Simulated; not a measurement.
# YbBi2Mg2, PBE: a self-consistent calculation at fixed positions

Program: an electronic-structure code (development build), plane waves with its own PAW datasets. The cell is strained, with displaced atoms. It was generated, and needn't be a real material.

## Input

Lengths are in Å, energies in eV and positions fractional. Keys for the starting density, mixing and convergence are left out.

```yaml
crystal:
  lattice:
    - [2.479631, 4.209564, 0.01344]
    - [-2.402399, 4.164975, 0.05041]
    - [-0.059809, 0.059638, 7.831731]
  atoms:
    - { symbol: Yb, position: [0.040474, 0.018196, 0.960182] }
    - { symbol: Bi, position: [0.604765, 0.693555, 0.257693] }
    - { symbol: Bi, position: [0.342029, 0.309302, 0.737356] }
    - { symbol: Mg, position: [0.64636, 0.686365, 0.619117] }
    - { symbol: Mg, position: [0.334732, 0.314802, 0.389097] }
kpoints:
  mp_grid: { grid: [4, 4, 3], shift: [0.5, 0.0, 0.0] }
magnetization:
  spin_polarized: false
scf:
  occupations: { method: fermi_dirac }
  lower_state_search: "off"
hamiltonian:
  pseudopotentials: { kind: paw }
  xc: pbe
basis:
  ecutwfc: 420
```

## Result

- Free energy: -42437.5561 eV per cell, -8487.5112 eV per atom (its zero depends on the PAW datasets)
- Energy extrapolated to zero smearing: -42437.5289 eV per cell
- Valence electrons: 74
- k-points at the start of the run: 24
- Spin: not polarised

Electrons near each atom are the smooth valence density's integral over a sphere (radii in Å: Yb 1.40, Bi 1.40, Mg 1.40). The spheres may overlap, only waves up to 11 Å⁻¹ are summed, and the values aren't ionic charges.

| Atom | Electrons |
|---|---|
| Yb 1 | 21.96 |
| Bi 2 | 13.00 |
| Bi 3 | 13.09 |
| Mg 4 | 8.91 |
| Mg 5 | 8.92 |

Long-wave Fourier components of the smooth valence density, as its integral over the cell times exp(-iG·r), in electrons:

| h k l | d, Å | Re | Im |
|---|---|---|---|
| 0 0 1 | 7.830 | 5.95 | 5.78 |
| 1 0 0 | 4.251 | -4.67 | -7.86 |
| 1 1 0 | 4.186 | -0.16 | -8.93 |
| 0 1 0 | 4.183 | 5.26 | -2.10 |
| 0 0 2 | 3.915 | -1.70 | 8.32 |
| 1 0 -1 | 3.745 | 17.6 | -9.67 |
| 1 0 1 | 3.727 | 31.2 | 2.58 |
| 0 1 1 | 3.722 | 31.9 | 2.75 |
| 1 1 1 | 3.716 | 16.4 | -4.66 |
| 1 1 -1 | 3.668 | 30.1 | -8.22 |
| 0 1 -1 | 3.658 | 13.3 | -5.77 |
| 0 1 2 | 2.889 | 30.4 | 5.56 |
| 1 0 -2 | 2.888 | 10.9 | -10.9 |
| 1 1 2 | 2.882 | 11.7 | 3.65 |

This state isn't known to be the ground state.
